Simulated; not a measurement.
# Hg4Be2, a composed functional: a self-consistent calculation at fixed positions

Program: an electronic-structure code (development build), plane waves with its own PAW datasets. The cell is a slab in vacuum. It was generated, and needn't be a real material.

## Input

Lengths are in Å, energies in eV and positions fractional. Keys for the starting density, mixing and convergence are left out.

```yaml
crystal:
  lattice:
    - [6.249211, 0.0, 0.0]
    - [-2.569266, 4.617275, 0.0]
    - [0.0, 0.0, 15.375041]
  atoms:
    - { symbol: Hg, position: [0.333835, 0.210609, 0.037261] }
    - { symbol: Hg, position: [0.213351, 0.097585, 0.312228] }
    - { symbol: Hg, position: [0.946847, 0.483155, 0.132064] }
    - { symbol: Hg, position: [0.574517, 0.815845, 0.230071] }
    - { symbol: Be, position: [0.987487, 0.239181, 0.006689] }
    - { symbol: Be, position: [0.057503, 0.720844, 0.014034] }
kpoints:
  mp_grid: { grid: [4, 4, 1], shift: [0.0, 0.0, 0.0] }
magnetization:
  spin_polarized: false
scf:
  occupations: { method: gaussian, width: 0.2282 }
  lower_state_search: "off"
hamiltonian:
  pseudopotentials: { kind: paw }
  xc: { exchange: rpbe, correlation: pbe }
basis:
  ecutwfc: 420
```

## Result

- Free energy: -55495.1390 eV per cell, -9249.1898 eV per atom (its zero depends on the PAW datasets)
- Energy extrapolated to zero smearing: -55495.1183 eV per cell
- Valence electrons: 84
- k-points at the start of the run: 10
- Spin: not polarised

Electrons near each atom are the smooth valence density's integral over a sphere (radii in Å: Hg 1.40, Be 1.31). The spheres may overlap, only waves up to 11 Å⁻¹ are summed, and the values aren't ionic charges.

| Atom | Electrons |
|---|---|
| Hg 1 | 18.58 |
| Hg 2 | 18.48 |
| Hg 3 | 18.63 |
| Hg 4 | 18.47 |
| Be 5 | 1.57 |
| Be 6 | 1.83 |

Long-wave Fourier components of the smooth valence density, as its integral over the cell times exp(-iG·r), in electrons:

| h k l | d, Å | Re | Im |
|---|---|---|---|
| 0 0 1 | 15.375 | 31.0 | -56.8 |
| 0 0 2 | 7.688 | -12.9 | -18.6 |
| 1 0 0 | 5.461 | -1.28 | -18.5 |
| 1 0 1 | 5.146 | -5.39 | -2.06 |
| 1 0 -1 | 5.146 | 8.56 | -5.00 |
| 0 0 3 | 5.125 | 11.3 | 0.62 |
| 1 -1 0 | 4.887 | 8.31 | -9.53 |
| 1 -1 1 | 4.657 | -3.80 | -10.3 |
| 1 -1 -1 | 4.657 | -5.28 | -4.01 |
| 0 1 0 | 4.617 | 7.44 | -11.7 |
| 1 0 2 | 4.452 | 16.5 | -14.5 |
| 1 0 -2 | 4.452 | -6.79 | -3.42 |
| 0 1 1 | 4.422 | -9.97 | -18.4 |
| 0 1 -1 | 4.422 | -12.5 | -2.99 |

This state isn't known to be the ground state.
